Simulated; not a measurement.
# Zr2Ir2, r2SCAN: a self-consistent calculation at fixed positions

Program: an electronic-structure code (development build), plane waves with its own PAW datasets. The cell is strained, with displaced atoms. It was generated, and needn't be a real material.

## Input

Lengths are in Å, energies in eV and positions fractional. Keys for the starting density, mixing and convergence are left out.

```yaml
crystal:
  lattice:
    - [6.343548, 0.142129, -0.013201]
    - [0.071065, 3.25553, -0.012985]
    - [-0.006601, -0.012985, 3.348848]
  atoms:
    - { symbol: Zr, position: [0.262364, 0.513745, 0.493531] }
    - { symbol: Zr, position: [0.72592, 0.426591, 0.478746] }
    - { symbol: Ir, position: [0.0067, 0.95732, 0.013938] }
    - { symbol: Ir, position: [0.502526, 0.967866, 0.944693] }
kpoints:
  mp_grid: { grid: [3, 6, 5], shift: [0.0, 0.0, 0.0] }
magnetization:
  spin_polarized: false
scf:
  occupations: { method: fermi_dirac, width: 0.016 }
  lower_state_search: "off"
hamiltonian:
  pseudopotentials: { kind: paw }
  xc: r2scan
basis:
  ecutwfc: 500
```

## Result

- Free energy: -32290.2397 eV per cell, -8072.5599 eV per atom (its zero depends on the PAW datasets)
- Energy extrapolated to zero smearing: -32290.2378 eV per cell
- Valence electrons: 58
- k-points at the start of the run: 46
- Spin: not polarised

Electrons near each atom are the smooth valence density's integral over a sphere (radii in Å: Zr 1.40, Ir 1.40). The spheres may overlap, only waves up to 11 Å⁻¹ are summed, and the values aren't ionic charges.

| Atom | Electrons |
|---|---|
| Zr 1 | 10.26 |
| Zr 2 | 10.24 |
| Ir 3 | 16.05 |
| Ir 4 | 16.32 |

Long-wave Fourier components of the smooth valence density, as the integral over the cell of the density times exp(-iG·r), in electrons:

| h k l | d, Å | Re | Im |
|---|---|---|---|
| 1 0 0 | 6.339 | -2.30 | -0.48 |
| 0 0 1 | 3.349 | 8.15 | 1.66 |
| 0 1 0 | 3.253 | 8.75 | 2.72 |
| 2 0 0 | 3.170 | 8.87 | -2.16 |
| 1 0 -1 | 2.966 | 1.46 | 4.00 |
| 1 0 1 | 2.956 | 2.33 | -4.32 |
| 1 1 0 | 2.948 | 4.17 | 1.37 |
| 1 -1 0 | 2.844 | -2.00 | -0.59 |
| 0 1 -1 | 2.342 | 22.3 | 2.31 |
| 0 1 1 | 2.324 | 20.9 | 7.24 |
| 2 1 0 | 2.322 | 21.3 | 4.41 |
| 2 0 -1 | 2.306 | 21.9 | -2.77 |
| 2 0 1 | 2.298 | 21.5 | 2.25 |
| 1 1 -1 | 2.222 | -2.79 | 2.85 |

This state isn't known to be the ground state.
